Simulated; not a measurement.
# NdSi2Pt2, a composed functional: a self-consistent calculation at fixed positions

Program: an electronic-structure code (development build), plane waves with its own PAW datasets. The cell is a known structure type with other elements put in, then strained and with its atoms displaced. It was generated, and needn't be a real material.

## Input

Lengths are in Å, energies in eV and positions fractional. Keys for the starting density, mixing and convergence are left out.

```yaml
crystal:
  lattice:
    - [0.051845, 4.146496, 0.0268]
    - [4.319852, 0.051845, 0.059396]
    - [2.115449, 2.067406, -5.087158]
  atoms:
    - { symbol: Nd, position: [0.034712, 0.009642, 0.995355] }
    - { symbol: Si, position: [0.363771, 0.333086, 0.261461] }
    - { symbol: Si, position: [0.654938, 0.629326, 0.744683] }
    - { symbol: Pt, position: [0.726219, 0.240204, 0.503173] }
    - { symbol: Pt, position: [0.239234, 0.755822, 0.493125] }
kpoints:
  mp_grid: { grid: [5, 5, 4], shift: [0.5, 0.5, 0.0] }
magnetization:
  spin_polarized: false
scf:
  occupations: { method: fermi_dirac }
  lower_state_search: standard
hamiltonian:
  pseudopotentials: { kind: paw }
  xc: { exchange: r2scan, correlation: pbe }
basis:
  ecutwfc: 500
```

## Result

- Free energy: -33694.0220 eV per cell, -6738.8044 eV per atom (its zero depends on the PAW datasets)
- Energy extrapolated to zero smearing: -33693.8278 eV per cell
- Valence electrons: 58
- k-points at the start of the run: 51
- Spin: not polarised

Electrons near each atom are the smooth valence density's integral over a sphere (radii in Å: Nd 1.40, Si 1.40, Pt 1.40). The spheres may overlap, only waves up to 11 Å⁻¹ are summed, and the values aren't ionic charges.

| Atom | Electrons |
|---|---|
| Nd 1 | 11.48 |
| Si 2 | 3.79 |
| Si 3 | 3.70 |
| Pt 4 | 17.24 |
| Pt 5 | 17.27 |

Long-wave Fourier components of the smooth valence density, as its integral over the cell times exp(-iG·r), in electrons:

| h k l | d, Å | Re | Im |
|---|---|---|---|
| 0 0 1 | 5.128 | -19.9 | -0.04 |
| 0 1 0 | 4.019 | 7.78 | -0.81 |
| 0 1 1 | 3.941 | 5.24 | -0.59 |
| 1 0 0 | 3.860 | 4.97 | -1.85 |
| 1 0 1 | 3.827 | 5.74 | -1.37 |
| 1 1 1 | 3.027 | -13.3 | -4.48 |
| 1 -1 0 | 2.955 | -13.2 | -3.50 |
| 0 1 -1 | 2.717 | 5.33 | -0.34 |
| 1 0 -1 | 2.654 | 7.81 | -1.26 |
| 0 1 2 | 2.646 | 6.09 | 0.05 |
| 1 1 0 | 2.639 | 23.7 | 0.80 |
| 1 0 2 | 2.622 | 6.60 | -0.90 |
| 1 1 2 | 2.576 | 23.6 | 1.56 |
| 1 -1 1 | 2.571 | 23.5 | 1.39 |

This state isn't known to be the ground state.
